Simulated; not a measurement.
# CH4, r2SCAN50: a self-consistent calculation at fixed positions

Program: an electronic-structure code (development build), plane waves with its own PAW datasets. The system is an isolated atom, molecule or cluster in a periodic box.

## Input

Lengths are in Å, energies in eV and positions fractional. Keys for the starting density, mixing and convergence are left out.

```yaml
crystal:
  lattice:
    - [9.394256, 0.0, 0.0]
    - [0.0, 9.248924, 0.0]
    - [0.0, 0.0, 9.390297]
  atoms:
    - { symbol: C, position: [0.508647046, 0.50341679, 0.48211143], spin: 1.0 }
    - { symbol: H, position: [0.410924239, 0.548732279, 0.448291835] }
    - { symbol: H, position: [0.550214921, 0.417140763, 0.415548461] }
    - { symbol: H, position: [0.589075761, 0.582859237, 0.490313328] }
    - { symbol: H, position: [0.494194443, 0.457492376, 0.584451539] }
kpoints:
  mp_grid: { grid: [1, 1, 1], shift: [0, 0, 0] }
magnetization:
  spin_polarized: true
scf:
  occupations: { method: gaussian, width: 0.0931 }
hamiltonian:
  pseudopotentials: { kind: paw }
  xc: r2scan50
basis:
  ecutwfc: 500
total_charge: 1
```

## Result

- Free energy: -304.7440 eV per cell, -60.9488 eV per atom (its zero depends on the PAW datasets)
- Valence electrons: 7
- k-points at the start of the run: 1
- Spin: collinear
- Total spin moment of the cell: about 1.0 μB

Electrons near each atom are the smooth valence density's integral over a sphere (radii in Å: C 1.06, H 0.66). The spheres may overlap, only waves up to 11 Å⁻¹ are summed, and the values aren't ionic charges. The spin moments are the program's own, from other spheres that don't overlap.

| Atom | Electrons | Spin moment, μB |
|---|---|---|
| C 1 | 4.50 | 0.10 |
| H 2 | 0.87 | 0.01 |
| H 3 | 0.71 | 0.15 |
| H 4 | 0.87 | 0.02 |
| H 5 | 0.77 | 0.12 |

Long-wave Fourier components of the smooth valence density, as its integral over the cell times exp(-iG·r), in electrons:

| h k l | d, Å | Re | Im |
|---|---|---|---|
| 1 0 0 | 9.394 | -6.42 | 0.38 |
| 0 0 1 | 9.390 | -6.49 | -0.70 |
| 0 1 0 | 9.249 | -6.44 | 0.18 |
| 1 0 1 | 6.641 | 5.99 | 0.25 |
| 1 0 -1 | 6.641 | 5.91 | -0.98 |
| 1 1 0 | 6.591 | 5.92 | -0.43 |
| 1 -1 0 | 6.591 | 5.91 | -0.21 |
| 0 1 1 | 6.589 | 6.03 | 0.41 |
| 0 1 -1 | 6.589 | 5.91 | -0.84 |
| 1 1 1 | 5.395 | -5.57 | -0.16 |
| 1 1 -1 | 5.395 | -5.40 | 1.05 |
| 1 -1 1 | 5.395 | -5.47 | -0.33 |
| 1 -1 -1 | 5.395 | -5.51 | 0.65 |
| 2 0 0 | 4.697 | 4.95 | -0.65 |

This state isn't known to be the ground state.
